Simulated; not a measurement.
# C2H8N4O2, a composed functional: a self-consistent calculation at fixed positions

Program: an electronic-structure code (development build), plane waves with its own PAW datasets. The cell is a slab in vacuum. It was generated, and needn't be a real material.

## Input

Lengths are in Å, energies in eV and positions fractional. Keys for the starting density, mixing and convergence are left out.

```yaml
crystal:
  lattice:
    - [5.743612, 0.0, 0.0]
    - [0.223164, -5.695143, 0.0]
    - [0.0, 0.0, 12.898036]
  atoms:
    - { symbol: C, position: [0.507975, 0.991824, 0.033648] }
    - { symbol: C, position: [0.012289, 0.491925, 0.163351] }
    - { symbol: H, position: [0.748908, 0.238418, 0.017191] }
    - { symbol: H, position: [0.750493, 0.751683, 0.178314] }
    - { symbol: H, position: [0.249523, 0.730232, 0.020967] }
    - { symbol: H, position: [0.249299, 0.23849, 0.182222] }
    - { symbol: H, position: [0.659732, 0.132004, 0.27197] }
    - { symbol: H, position: [0.864537, 0.639639, 0.3045] }
    - { symbol: H, position: [0.35467, 0.842746, 0.27808] }
    - { symbol: H, position: [0.143907, 0.354682, 0.306284] }
    - { symbol: "N", position: [0.630613, 0.151151, 0.349707] }
    - { symbol: "N", position: [0.854179, 0.63382, 0.222846] }
    - { symbol: "N", position: [0.366068, 0.850119, 0.351753] }
    - { symbol: "N", position: [0.156723, 0.354086, 0.219348] }
    - { symbol: O, position: [0.505177, 0.989781, 0.140473] }
    - { symbol: O, position: [0.004989, 0.507991, 0.070218] }
kpoints:
  mp_grid: { grid: [3, 3, 1], shift: [0.5, 0.0, 0.0] }
magnetization:
  spin_polarized: false
scf:
  occupations: { method: gaussian, width: 0.1441 }
  lower_state_search: "off"
hamiltonian:
  pseudopotentials: { kind: paw }
  xc:
    exchange: { pbe: { weight: 1.0, kappa: 0.572, mu: 0.2759 } }
    correlation: pbe
basis:
  ecutwfc: 420
```

## Result

- Free energy: -3298.9968 eV per cell, -206.1873 eV per atom (its zero depends on the PAW datasets)
- Energy extrapolated to zero smearing: -3298.9783 eV per cell
- Valence electrons: 48
- k-points at the start of the run: 5
- Spin: not polarised

Electrons near each atom are the smooth valence density's integral over a sphere (radii in Å: C 1.06, H 0.66, N 1.02, O 0.95). The spheres may overlap, only waves up to 11 Å⁻¹ are summed, and the values aren't ionic charges.

| Atom | Electrons |
|---|---|
| C 1 | 3.61 |
| C 2 | 5.70 |
| H 3 | 0.41 |
| H 4 | 0.88 |
| H 5 | 0.39 |
| H 6 | 1.06 |
| H 7 | 0.97 |
| H 8 | 0.87 |
| H 9 | 1.10 |
| H 10 | 0.75 |
| N 11 | 4.48 |
| N 12 | 5.43 |
| N 13 | 4.56 |
| N 14 | 5.59 |
| O 15 | 5.68 |
| O 16 | 5.97 |

Long-wave Fourier components of the smooth valence density, as its integral over the cell times exp(-iG·r), in electrons:

| h k l | d, Å | Re | Im |
|---|---|---|---|
| 0 0 1 | 12.898 | 12.5 | -34.2 |
| 0 0 2 | 6.449 | -9.44 | -8.85 |
| 1 0 0 | 5.739 | -0.86 | -0.26 |
| 0 1 0 | 5.695 | -0.43 | 0.47 |
| 1 0 1 | 5.244 | 4.12 | -0.39 |
| 1 0 -1 | 5.244 | 4.67 | 0.45 |
| 0 1 1 | 5.210 | -3.90 | 1.85 |
| 0 1 -1 | 5.210 | -4.18 | -1.11 |
| 0 0 3 | 4.299 | 1.34 | -2.91 |
| 1 0 2 | 4.287 | -2.59 | -6.96 |
| 1 0 -2 | 4.287 | -2.27 | 7.23 |
| 0 1 2 | 4.269 | 3.22 | 7.02 |
| 0 1 -2 | 4.269 | 2.73 | -6.09 |
| 1 1 0 | 4.124 | -23.1 | 0.41 |

This state isn't known to be the ground state.
